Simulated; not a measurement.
# NiO, r2SCAN: a self-consistent calculation at fixed positions

Program: an electronic-structure code (development build), plane waves with its own PAW datasets. The cell is a known structure type with other elements put in, then strained and with its atoms displaced. It was generated, and needn't be a real material.

## Input

Lengths are in Å, energies in eV and positions fractional. Keys for the starting density, mixing and convergence are left out.

```yaml
crystal:
  lattice:
    - [0.009554, 2.050054, 2.050017]
    - [2.069218, -0.000517, 2.060088]
    - [2.070731, 2.061638, -0.00203]
  atoms:
    - { symbol: Ni, position: [0.012135, 0.012207, 0.981433] }
    - { symbol: O, position: [0.498966, 0.530861, 0.481204] }
kpoints:
  mp_grid: { grid: [7, 7, 7], shift: [0.0, 0.0, 0.0] }
magnetization:
  spin_polarized: true
scf:
  occupations: { method: tetrahedron }
hamiltonian:
  pseudopotentials: { kind: paw }
  xc: r2scan
basis:
  ecutwfc: 500
```

## Result

- Free energy: -6413.4005 eV per cell, -3206.7003 eV per atom (its zero depends on the PAW datasets)
- Valence electrons: 24
- k-points at the start of the run: 172
- Spin: collinear
- Total spin moment of the cell: about 2.0 μB

Electrons near each atom are the smooth valence density's integral over a sphere (radii in Å: Ni 1.38, O 0.95). The spheres may overlap, only waves up to 11 Å⁻¹ are summed, and the values aren't ionic charges. The spin moments are the program's own, from other spheres that don't overlap.

| Atom | Electrons | Spin moment, μB |
|---|---|---|
| Ni 1 | 17.82 | 1.65 |
| O 2 | 5.78 | 0.29 |

Long-wave Fourier components of the smooth valence density, as its integral over the cell times exp(-iG·r), in electrons:

| h k l | d, Å | Re | Im |
|---|---|---|---|
| 0 0 1 | 2.384 | 8.11 | 0.95 |
| 0 1 0 | 2.381 | 8.20 | -0.18 |
| 1 1 1 | 2.380 | 8.17 | -0.17 |
| 1 0 0 | 2.366 | 8.11 | -0.93 |
| 0 1 1 | 2.065 | 13.9 | 0.19 |
| 1 0 1 | 2.056 | 13.9 | 0.82 |
| 1 1 0 | 2.056 | 13.7 | -2.22 |
| 1 1 2 | 1.461 | 9.31 | 0.70 |
| 1 2 1 | 1.460 | 9.22 | -1.30 |
| 0 1 -1 | 1.458 | 9.09 | -1.98 |
| 1 0 -1 | 1.454 | 9.12 | -1.64 |
| 1 -1 0 | 1.453 | 9.22 | 0.34 |
| 2 1 1 | 1.450 | 9.18 | -0.95 |
| 1 2 2 | 1.247 | 4.97 | 0.17 |

This state isn't known to be the ground state.
